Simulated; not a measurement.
# Cu3P2O8, a composed functional: a self-consistent calculation at fixed positions

Program: an electronic-structure code (development build), plane waves with its own PAW datasets. The cell is strained, with displaced atoms. It was generated, and needn't be a real material.

## Input

Lengths are in Å, energies in eV and positions fractional. Keys for the starting density, mixing and convergence are left out.

```yaml
crystal:
  lattice:
    - [4.948729, 0.010763, -0.007636]
    - [1.982693, 5.060408, -0.026029]
    - [0.325282, 1.910642, 5.674157]
  atoms:
    - { symbol: Cu, position: [0.014943, 0.989593, 0.986] }
    - { symbol: Cu, position: [0.303818, 0.227377, 0.319721] }
    - { symbol: Cu, position: [0.688297, 0.77482, 0.673517] }
    - { symbol: P, position: [0.340131, 0.36694, 0.737174] }
    - { symbol: P, position: [0.651201, 0.649855, 0.260131] }
    - { symbol: O, position: [0.861294, 0.357433, 0.33392] }
    - { symbol: O, position: [0.158654, 0.67262, 0.665821] }
    - { symbol: O, position: [0.323879, 0.676546, 0.172528] }
    - { symbol: O, position: [0.683923, 0.313199, 0.833236] }
    - { symbol: O, position: [0.231348, 0.220516, 0.022228] }
    - { symbol: O, position: [0.775543, 0.766626, 0.988365] }
    - { symbol: O, position: [0.3785, 0.142882, 0.642203] }
    - { symbol: O, position: [0.622925, 0.848991, 0.363751] }
kpoints:
  mp_grid: { grid: [4, 4, 3], shift: [0.0, 0.0, 0.0] }
magnetization:
  spin_polarized: false
scf:
  occupations: { method: tetrahedron }
  lower_state_search: "off"
hamiltonian:
  pseudopotentials: { kind: paw }
  xc: { exchange: r2scan, correlation: pbe }
basis:
  ecutwfc: 500
```

## Result

- Free energy: -25955.0260 eV per cell, -1996.5405 eV per atom (its zero depends on the PAW datasets)
- Valence electrons: 115
- k-points at the start of the run: 26
- Spin: not polarised

Electrons near each atom are the smooth valence density's integral over a sphere (radii in Å: Cu 1.40, P 1.39, O 0.95). The spheres may overlap, only waves up to 11 Å⁻¹ are summed, and the values aren't ionic charges.

| Atom | Electrons |
|---|---|
| Cu 1 | 18.95 |
| Cu 2 | 19.05 |
| Cu 3 | 19.04 |
| P 4 | 8.73 |
| P 5 | 9.70 |
| O 6 | 5.96 |
| O 7 | 5.89 |
| O 8 | 5.80 |
| O 9 | 5.75 |
| O 10 | 5.77 |
| O 11 | 5.81 |
| O 12 | 6.09 |
| O 13 | 6.22 |

Long-wave Fourier components of the smooth valence density, as its integral over the cell times exp(-iG·r), in electrons:

| h k l | d, Å | Re | Im |
|---|---|---|---|
| 0 0 1 | 5.683 | 5.21 | 0.82 |
| 0 1 0 | 4.799 | 15.5 | 1.90 |
| 1 0 0 | 4.593 | -2.84 | -2.13 |
| 0 1 1 | 4.415 | -6.28 | 2.42 |
| 1 1 0 | 4.176 | -23.2 | -1.92 |
| 1 1 1 | 3.766 | 21.2 | 3.45 |
| 1 0 -1 | 3.699 | 40.6 | -2.13 |
| 1 0 1 | 3.458 | 1.85 | -1.02 |
| 0 1 -1 | 3.203 | 29.6 | -2.49 |
| 1 1 -1 | 3.070 | 33.2 | -2.75 |
| 0 1 2 | 2.873 | 43.7 | 3.27 |
| 0 0 2 | 2.842 | -7.80 | 1.36 |
| 1 -1 0 | 2.836 | 36.3 | -1.76 |
| 1 -1 -1 | 2.807 | 11.8 | -3.15 |

This state isn't known to be the ground state.
